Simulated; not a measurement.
# Rb2O2Fe, a composed functional: a self-consistent calculation at fixed positions

Program: an electronic-structure code (development build), plane waves with its own PAW datasets. The cell is a known structure type with other elements put in, at an estimated volume. It was generated, and needn't be a real material.

## Input

Lengths are in Å, energies in eV and positions fractional. Keys for the starting density, mixing and convergence are left out.

```yaml
crystal:
  lattice:
    - [0.0, 4.12897889, 0.0]
    - [4.12897889, 0.0, 0.0]
    - [2.06448945, 2.06448945, -6.51458948]
  atoms:
    - { symbol: Rb, position: [0.3451, 0.3451, 0.3098] }
    - { symbol: Rb, position: [0.6549, 0.6549, 0.6902] }
    - { symbol: O, position: [0.1273, 0.1273, 0.7454] }
    - { symbol: O, position: [0.8727, 0.8727, 0.2546] }
    - { symbol: Fe, position: [0.0, 0.0, 0.0], spin: 4.0 }
kpoints:
  mp_grid: { grid: [5, 5, 3], shift: [0, 0, 0] }
magnetization:
  spin_polarized: true
scf:
  occupations: { method: fermi_dirac }
hamiltonian:
  pseudopotentials: { kind: paw }
  xc:
    exchange: pbe
    correlation: pbe
    exx: { coeff: 0.447, omega: 0.177 }
basis:
  ecutwfc: 420
```

## Result

- Free energy: -12157.3654 eV per cell, -2431.4731 eV per atom (its zero depends on the PAW datasets)
- Energy extrapolated to zero smearing: -12157.3654 eV per cell
- Valence electrons: 46
- k-points at the start of the run: 24
- Spin: collinear
- Total spin moment of the cell: about 4.0 μB

Electrons near each atom are the smooth valence density's integral over a sphere (radii in Å: Rb 1.40, O 0.95, Fe 1.40). The spheres may overlap, only waves up to 11 Å⁻¹ are summed, and the values aren't ionic charges. The spin moments are the program's own, from other spheres that don't overlap.

| Atom | Electrons | Spin moment, μB |
|---|---|---|
| Rb 1 | 7.49 | -0.01 |
| Rb 2 | 7.49 | -0.01 |
| O 3 | 5.79 | 0.16 |
| O 4 | 5.79 | 0.16 |
| Fe 5 | 16.83 | 3.21 |

Long-wave Fourier components of the smooth valence density, as its integral over the cell times exp(-iG·r), in electrons:

| h k l | d, Å | Re | Im |
|---|---|---|---|
| 0 0 1 | 6.515 | 8.78 | 0.00 |
| 0 1 0 | 3.936 | 13.9 | 0.00 |
| 0 1 1 | 3.936 | 13.9 | 0.00 |
| 1 0 0 | 3.936 | 13.9 | 0.00 |
| 1 0 1 | 3.936 | 13.9 | 0.00 |
| 0 0 2 | 3.257 | -5.01 | 0.00 |
| 0 1 2 | 2.993 | 12.5 | 0.00 |
| 0 1 -1 | 2.993 | 12.5 | 0.00 |
| 1 0 2 | 2.993 | 12.5 | 0.00 |
| 1 0 -1 | 2.993 | 12.5 | 0.00 |
| 1 1 1 | 2.920 | 28.1 | 0.00 |
| 1 -1 0 | 2.920 | 28.1 | 0.00 |
| 1 -1 1 | 2.664 | 7.54 | 0.00 |
| 1 -1 -1 | 2.664 | 7.54 | 0.00 |

This state isn't known to be the ground state.
